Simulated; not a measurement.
# Cu2Si2Sr, a composed functional: a self-consistent calculation at fixed positions

Program: an electronic-structure code (development build), plane waves with its own PAW datasets. The cell is strained, with displaced atoms. It was generated, and needn't be a real material.

## Input

Lengths are in Å, energies in eV and positions fractional. Keys for the starting density, mixing and convergence are left out.

```yaml
crystal:
  lattice:
    - [-0.028868, 4.282721, -0.005959]
    - [4.266669, -0.028868, -0.037923]
    - [2.164046, 2.13402, -5.057617]
  atoms:
    - { symbol: Cu, position: [0.710293, 0.32421, 0.488959] }
    - { symbol: Cu, position: [0.273725, 0.746393, 0.495306] }
    - { symbol: Si, position: [0.387492, 0.342281, 0.25991] }
    - { symbol: Si, position: [0.595758, 0.591667, 0.775925] }
    - { symbol: Sr, position: [0.96777, 0.967269, 0.017222] }
kpoints:
  mp_grid: { grid: [5, 5, 4], shift: [0.5, 0.5, 0.5] }
magnetization:
  spin_polarized: false
scf:
  occupations: { method: fermi_dirac }
  lower_state_search: "off"
hamiltonian:
  pseudopotentials: { kind: paw }
  xc: { exchange: r2scan, correlation: pbe }
basis:
  ecutwfc: 500
```

## Result

- Free energy: -18095.3812 eV per cell, -3619.0762 eV per atom (its zero depends on the PAW datasets)
- Energy extrapolated to zero smearing: -18095.3501 eV per cell
- Valence electrons: 56
- k-points at the start of the run: 50
- Spin: not polarised

Electrons near each atom are the smooth valence density's integral over a sphere (radii in Å: Cu 1.40, Si 1.40, Sr 1.40). The spheres may overlap, only waves up to 11 Å⁻¹ are summed, and the values aren't ionic charges.

| Atom | Electrons |
|---|---|
| Cu 1 | 18.74 |
| Cu 2 | 18.67 |
| Si 3 | 3.53 |
| Si 4 | 3.36 |
| Sr 5 | 8.06 |

Long-wave Fourier components of the smooth valence density, as its integral over the cell times exp(-iG·r), in electrons:

| h k l | d, Å | Re | Im |
|---|---|---|---|
| 0 0 1 | 5.035 | -26.8 | -2.52 |
| 0 1 1 | 3.953 | 10.3 | -0.92 |
| 1 0 1 | 3.945 | 10.5 | 1.44 |
| 1 0 0 | 3.937 | -3.54 | 0.74 |
| 0 1 0 | 3.903 | -4.37 | 2.40 |
| 1 -1 0 | 3.043 | -18.7 | -7.55 |
| 1 1 1 | 3.002 | -22.5 | 5.25 |
| 0 1 2 | 2.661 | -0.71 | 0.67 |
| 1 0 2 | 2.646 | -1.54 | -1.20 |
| 1 0 -1 | 2.638 | 9.35 | 1.29 |
| 1 -1 -1 | 2.617 | 28.2 | 5.90 |
| 0 1 -1 | 2.615 | 11.3 | -0.45 |
| 1 1 2 | 2.595 | 30.7 | -1.26 |
| 1 -1 1 | 2.592 | 26.6 | 7.28 |

This state isn't known to be the ground state.
